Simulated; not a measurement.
# TlAlF4C2Ga4, a composed functional: a self-consistent calculation at fixed positions

Program: an electronic-structure code (development build), plane waves with its own PAW datasets. The cell is a stack of two films. It was generated, and needn't be a real material.

## Input

Lengths are in Å, energies in eV and positions fractional. Keys for the starting density, mixing and convergence are left out.

```yaml
crystal:
  lattice:
    - [3.734592, -0.021292, -0.016627]
    - [0.020827, -3.730846, 0.017208]
    - [-0.061875, -0.065468, 13.907766]
  atoms:
    - { symbol: Tl, position: [0.429127, 0.042727, 0.383131] }
    - { symbol: Al, position: [0.904228, 0.571159, 0.171112] }
    - { symbol: F, position: [0.905871, 0.120837, 0.170064] }
    - { symbol: F, position: [0.386725, 0.590447, 0.179931] }
    - { symbol: F, position: [0.933922, 0.563416, 0.303837] }
    - { symbol: F, position: [0.886417, 0.572267, 0.057084] }
    - { symbol: C, position: [0.30319, 0.306019, 0.602838] }
    - { symbol: C, position: [0.835332, 0.317317, 0.842925] }
    - { symbol: Ga, position: [0.757942, 0.871558, 0.684264] }
    - { symbol: Ga, position: [0.197676, 0.913608, 0.91763] }
    - { symbol: Ga, position: [0.824717, 0.83083, 0.518855] }
    - { symbol: Ga, position: [0.322462, 0.83899, 0.758378] }
kpoints:
  mp_grid: { grid: [5, 5, 2], shift: [0.5, 0.0, 0.5] }
magnetization:
  spin_polarized: false
scf:
  occupations: { method: fermi_dirac, width: 0.0278 }
  lower_state_search: "off"
hamiltonian:
  pseudopotentials: { kind: paw }
  xc: { exchange: slater, correlation: lda }
basis:
  ecutwfc: 420
```

## Result

- Free energy: -30139.8109 eV per cell, -2511.6509 eV per atom (its zero depends on the PAW datasets)
- Energy extrapolated to zero smearing: -30139.8002 eV per cell
- Valence electrons: 104
- k-points at the start of the run: 25
- Spin: not polarised

Electrons near each atom are the smooth valence density's integral over a sphere (radii in Å: Tl 1.40, Al 1.40, F 0.96, C 1.06, Ga 1.40). The spheres may overlap, only waves up to 11 Å⁻¹ are summed, and the values aren't ionic charges.

| Atom | Electrons |
|---|---|
| Tl 1 | 11.24 |
| Al 2 | 5.32 |
| F 3 | 6.79 |
| F 4 | 6.77 |
| F 5 | 6.69 |
| F 6 | 6.79 |
| C 7 | 3.10 |
| C 8 | 3.14 |
| Ga 9 | 12.60 |
| Ga 10 | 11.76 |
| Ga 11 | 11.96 |
| Ga 12 | 12.59 |

Long-wave Fourier components of the smooth valence density, as its integral over the cell times exp(-iG·r), in electrons:

| h k l | d, Å | Re | Im |
|---|---|---|---|
| 0 0 1 | 13.907 | -4.46 | 5.57 |
| 0 0 2 | 6.953 | -10.8 | -1.93 |
| 0 0 3 | 4.636 | -3.17 | -4.18 |
| 1 0 0 | 3.734 | 7.98 | 2.98 |
| 0 1 0 | 3.731 | 19.3 | 26.8 |
| 1 0 -1 | 3.615 | 3.96 | -8.52 |
| 0 1 1 | 3.612 | -23.1 | 14.8 |
| 1 0 1 | 3.599 | 12.0 | -16.1 |
| 0 1 -1 | 3.595 | 4.48 | -21.1 |
| 0 0 4 | 3.477 | -0.91 | 10.2 |
| 1 0 -2 | 3.302 | -10.4 | 10.1 |
| 0 1 2 | 3.300 | 4.67 | 7.56 |
| 1 0 2 | 3.278 | 24.9 | 0.89 |
| 0 1 -2 | 3.275 | -1.90 | -11.4 |

This state isn't known to be the ground state.
